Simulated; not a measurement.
# Zn2Al4Se8, PBE: a self-consistent calculation at fixed positions

Program: an electronic-structure code (development build), plane waves with its own PAW datasets. The cell is a slab in vacuum. It was generated, and needn't be a real material.

## Input

Lengths are in Å, energies in eV and positions fractional. Keys for the starting density, mixing and convergence are left out.

```yaml
crystal:
  lattice:
    - [6.674177, 0.0, 0.0]
    - [2.031381, 5.186376, 0.0]
    - [0.0, 0.0, 23.12943503]
  atoms:
    - { symbol: Zn, position: [0.260079, 0.859809, 0.41966217] }
    - { symbol: Zn, position: [0.59292, 0.70653, 0.63631231] }
    - { symbol: Al, position: [0.824212, 0.587043, 0.47656969] }
    - { symbol: Al, position: [0.21341, 0.375192, 0.69509308] }
    - { symbol: Se, position: [0.114129, 0.186602, 0.49451321] }
    - { symbol: Se, position: [0.720528, 0.377941, 0.30490692] }
    - { symbol: Se, position: [0.508708, 0.49931, 0.44066116] }
    - { symbol: Se, position: [0.972404, 0.230731, 0.65521355] }
    - { symbol: Se, position: [0.94367, 0.693448, 0.39819746] }
    - { symbol: Se, position: [0.289739, 0.602515, 0.61020946] }
    - { symbol: Se, position: [0.327688, 0.096147, 0.34789367] }
    - { symbol: Se, position: [0.699448, 0.920234, 0.55813751] }
    - { symbol: Al, position: [0.994368, 0.53387, 0.30914541] }
    - { symbol: Al, position: [0.44604, 0.257606, 0.51266929] }
kpoints:
  mp_grid: { grid: [3, 4, 1], shift: [0.0, 0.5, 0.0] }
magnetization:
  spin_polarized: false
scf:
  occupations: { method: fermi_dirac }
hamiltonian:
  pseudopotentials: { kind: paw }
  xc: pbe
basis:
  ecutwfc: 420
```

## Result

- Free energy: -52541.4809 eV per cell, -3752.9629 eV per atom (its zero depends on the PAW datasets)
- Energy extrapolated to zero smearing: -52541.3432 eV per cell
- Valence electrons: 164
- k-points at the start of the run: 6
- Spin: not polarised

Electrons near each atom are the smooth valence density's integral over a sphere (radii in Å: Zn 1.40, Al 1.40, Se 1.40). The spheres may overlap, only waves up to 11 Å⁻¹ are summed, and the values aren't ionic charges.

| Atom | Electrons |
|---|---|
| Zn 1 | 11.70 |
| Zn 2 | 11.06 |
| Al 3 | 2.38 |
| Al 4 | 1.98 |
| Se 5 | 15.14 |
| Se 6 | 14.83 |
| Se 7 | 15.33 |
| Se 8 | 14.93 |
| Se 9 | 15.33 |
| Se 10 | 14.97 |
| Se 11 | 14.90 |
| Se 12 | 15.15 |
| Al 13 | 2.10 |
| Al 14 | 2.27 |

Long-wave Fourier components of the smooth valence density, as its integral over the cell times exp(-iG·r), in electrons:

| h k l | d, Å | Re | Im |
|---|---|---|---|
| 0 0 1 | 23.129 | -120 | -11.8 |
| 0 0 2 | 11.565 | 28.5 | 9.76 |
| 0 0 3 | 7.710 | 34.6 | -1.55 |
| 1 0 0 | 6.215 | -1.42 | -5.56 |
| 1 0 1 | 6.002 | 2.27 | 13.8 |
| 1 0 -1 | 6.002 | 1.50 | 4.11 |
| 0 0 4 | 5.782 | -38.3 | 4.45 |
| 1 0 2 | 5.474 | 6.77 | -12.8 |
| 1 0 -2 | 5.474 | -11.2 | -10.6 |
| 0 1 0 | 5.186 | -9.38 | -0.12 |
| 0 1 1 | 5.061 | -3.68 | -5.41 |
| 0 1 -1 | 5.061 | 9.26 | -8.66 |
| 1 1 0 | 4.973 | 4.09 | -28.1 |
| 1 1 1 | 4.862 | -3.00 | 16.1 |

This state isn't known to be the ground state.
